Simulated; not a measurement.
# Pt4Sr2Cd8, a composed functional: a self-consistent calculation at fixed positions

Program: an electronic-structure code (development build), plane waves with its own PAW datasets. The cell is strained, with displaced atoms. It was generated, and needn't be a real material.

## Input

Lengths are in Å, energies in eV and positions fractional. Keys for the starting density, mixing and convergence are left out.

```yaml
crystal:
  lattice:
    - [8.30293, 0.057245, -0.134828]
    - [0.057245, 8.092103, -0.110783]
    - [-0.073377, -0.060291, 4.482447]
  atoms:
    - { symbol: Pt, position: [0.282695, 0.274704, 0.013762] }
    - { symbol: Pt, position: [0.212649, 0.773397, 0.495021] }
    - { symbol: Pt, position: [0.735852, 0.718937, 0.981547] }
    - { symbol: Pt, position: [0.775458, 0.223742, 0.499921] }
    - { symbol: Sr, position: [0.997386, 0.000928, 0.988063] }
    - { symbol: Sr, position: [0.495845, 0.490977, 0.495218] }
    - { symbol: Cd, position: [0.845902, 0.414968, 0.000284] }
    - { symbol: Cd, position: [0.098844, 0.340643, 0.500131] }
    - { symbol: Cd, position: [0.151083, 0.600152, 0.017728] }
    - { symbol: Cd, position: [0.906348, 0.655531, 0.485877] }
    - { symbol: Cd, position: [0.345935, 0.086512, 0.511559] }
    - { symbol: Cd, position: [0.588945, 0.162582, 0.014513] }
    - { symbol: Cd, position: [0.65246, 0.919629, 0.482891] }
    - { symbol: Cd, position: [0.418504, 0.848569, 0.988747] }
kpoints:
  mp_grid: { grid: [2, 3, 4], shift: [0.0, 0.5, 0.0] }
magnetization:
  spin_polarized: false
scf:
  occupations: { method: fermi_dirac, width: 0.0435 }
  lower_state_search: "off"
hamiltonian:
  pseudopotentials: { kind: paw }
  xc: { exchange: { rpbe: 0.15, slater: 0.85 }, correlation: pbe }
basis:
  ecutwfc: 420
```

## Result

- Free energy: -120444.3880 eV per cell, -8603.1706 eV per atom (its zero depends on the PAW datasets)
- Energy extrapolated to zero smearing: -120444.3686 eV per cell
- Valence electrons: 252
- k-points at the start of the run: 14
- Spin: not polarised

Electrons near each atom are the smooth valence density's integral over a sphere (radii in Å: Pt 1.40, Sr 1.40, Cd 1.40). The spheres may overlap, only waves up to 11 Å⁻¹ are summed, and the values aren't ionic charges.

| Atom | Electrons |
|---|---|
| Pt 1 | 16.95 |
| Pt 2 | 16.95 |
| Pt 3 | 16.96 |
| Pt 4 | 16.95 |
| Sr 5 | 8.00 |
| Sr 6 | 8.00 |
| Cd 7 | 18.88 |
| Cd 8 | 18.82 |
| Cd 9 | 18.87 |
| Cd 10 | 18.89 |
| Cd 11 | 18.87 |
| Cd 12 | 18.88 |
| Cd 13 | 18.85 |
| Cd 14 | 18.79 |

Long-wave Fourier components of the smooth valence density, as its integral over the cell times exp(-iG·r), in electrons:

| h k l | d, Å | Re | Im |
|---|---|---|---|
| 1 0 0 | 8.299 | 0.40 | 0.80 |
| 0 1 0 | 8.089 | 0.62 | -0.72 |
| 1 1 0 | 5.832 | -50.7 | 4.07 |
| 1 -1 0 | 5.755 | -49.6 | -5.69 |
| 0 0 1 | 4.479 | -0.17 | -3.95 |
| 2 0 0 | 4.149 | -34.3 | 0.30 |
| 0 2 0 | 4.045 | -35.6 | -2.08 |
| 1 0 -1 | 3.996 | -13.7 | 2.67 |
| 0 1 -1 | 3.964 | -14.5 | -0.49 |
| 1 0 1 | 3.890 | -13.8 | 0.71 |
| 0 1 1 | 3.875 | -16.0 | 3.57 |
| 2 1 0 | 3.712 | 3.35 | -0.06 |
| 2 -1 0 | 3.672 | 1.20 | -2.52 |
| 1 2 0 | 3.655 | -0.51 | -0.69 |

This state isn't known to be the ground state.
